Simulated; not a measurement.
# Si2Ag2Gd, PBE with spin-orbit coupling: a self-consistent calculation at fixed positions

Program: an electronic-structure code (development build), plane waves with its own PAW datasets. The cell is strained, with displaced atoms. It was generated, and needn't be a real material.

## Input

Lengths are in Å, energies in eV and positions fractional. Keys for the starting density, mixing and convergence are left out.

```yaml
crystal:
  lattice:
    - [0.014395, 4.185406, 0.039571]
    - [4.175053, 0.014395, 0.033341]
    - [2.051717, 2.048857, -5.30239]
  atoms:
    - { symbol: Si, position: [0.384386, 0.378817, 0.219386] }
    - { symbol: Si, position: [0.666648, 0.64801, 0.736887] }
    - { symbol: Ag, position: [0.733018, 0.18405, 0.520263] }
    - { symbol: Ag, position: [0.320243, 0.782072, 0.482398] }
    - { symbol: Gd, position: [0.955519, 0.972741, 0.0297], spin: 7, spin_axis: [0.00344, 0.99995, 0.00945] }
kpoints:
  mp_grid: { grid: [5, 5, 4], shift: [0.0, 0.0, 0.5] }
magnetization:
  noncollinear: true
  spin_orbit: true
scf:
  occupations: { method: fermi_dirac, width: 0.0807 }
hamiltonian:
  pseudopotentials: { kind: paw_fr }
  xc: pbe
basis:
  ecutwfc: 420
```

## Result

- Free energy: -25800.4496 eV per cell, -5160.0899 eV per atom (its zero depends on the PAW datasets)
- Energy extrapolated to zero smearing: -25800.4328 eV per cell
- Valence electrons: 64
- k-points at the start of the run: 100
- Spin: spinor wavefunctions
- Total spin moment of the cell: about (1.4, -0.7, 6.7) μB

Electrons near each atom are the smooth valence density's integral over a sphere (radii in Å: Si 1.40, Ag 1.40, Gd 1.40). The spheres may overlap, only waves up to 11 Å⁻¹ are summed, and the values aren't ionic charges. The spin moments are the program's own, under a smooth weight round each atom that overlaps its neighbours', so an atom can show some of a neighbour's spin and they needn't add up to the total.

| Atom | Electrons | Spin moment (x, y, z), μB |
|---|---|---|
| Si 1 | 3.44 | 0.00, 0.00, -0.02 |
| Si 2 | 3.77 | 0.00, 0.00, -0.02 |
| Ag 3 | 18.51 | 0.00, 0.00, -0.01 |
| Ag 4 | 18.47 | 0.00, 0.00, -0.01 |
| Gd 5 | 15.69 | 1.38, -0.63, 6.41 |

Long-wave Fourier components of the smooth valence density, as its integral over the cell times exp(-iG·r), in electrons:

| h k l | d, Å | Re | Im |
|---|---|---|---|
| 0 0 1 | 5.338 | -18.0 | -2.41 |
| 1 0 0 | 3.921 | 1.83 | 5.24 |
| 0 1 0 | 3.909 | 18.8 | 3.33 |
| 1 0 1 | 3.871 | 13.9 | 0.47 |
| 0 1 1 | 3.867 | 4.05 | -0.89 |
| 1 1 1 | 2.965 | -10.4 | 4.00 |
| 1 -1 0 | 2.946 | -11.8 | 7.72 |
| 1 0 -1 | 2.736 | 18.5 | 2.53 |
| 0 1 -1 | 2.730 | 0.34 | 1.97 |
| 0 1 2 | 2.687 | 11.6 | -1.58 |
| 1 0 2 | 2.686 | 9.28 | -0.64 |
| 0 0 2 | 2.669 | 29.5 | -4.24 |
| 1 1 0 | 2.620 | 26.8 | 2.90 |
| 1 -1 -1 | 2.581 | 30.0 | -3.25 |

This state isn't known to be the ground state.
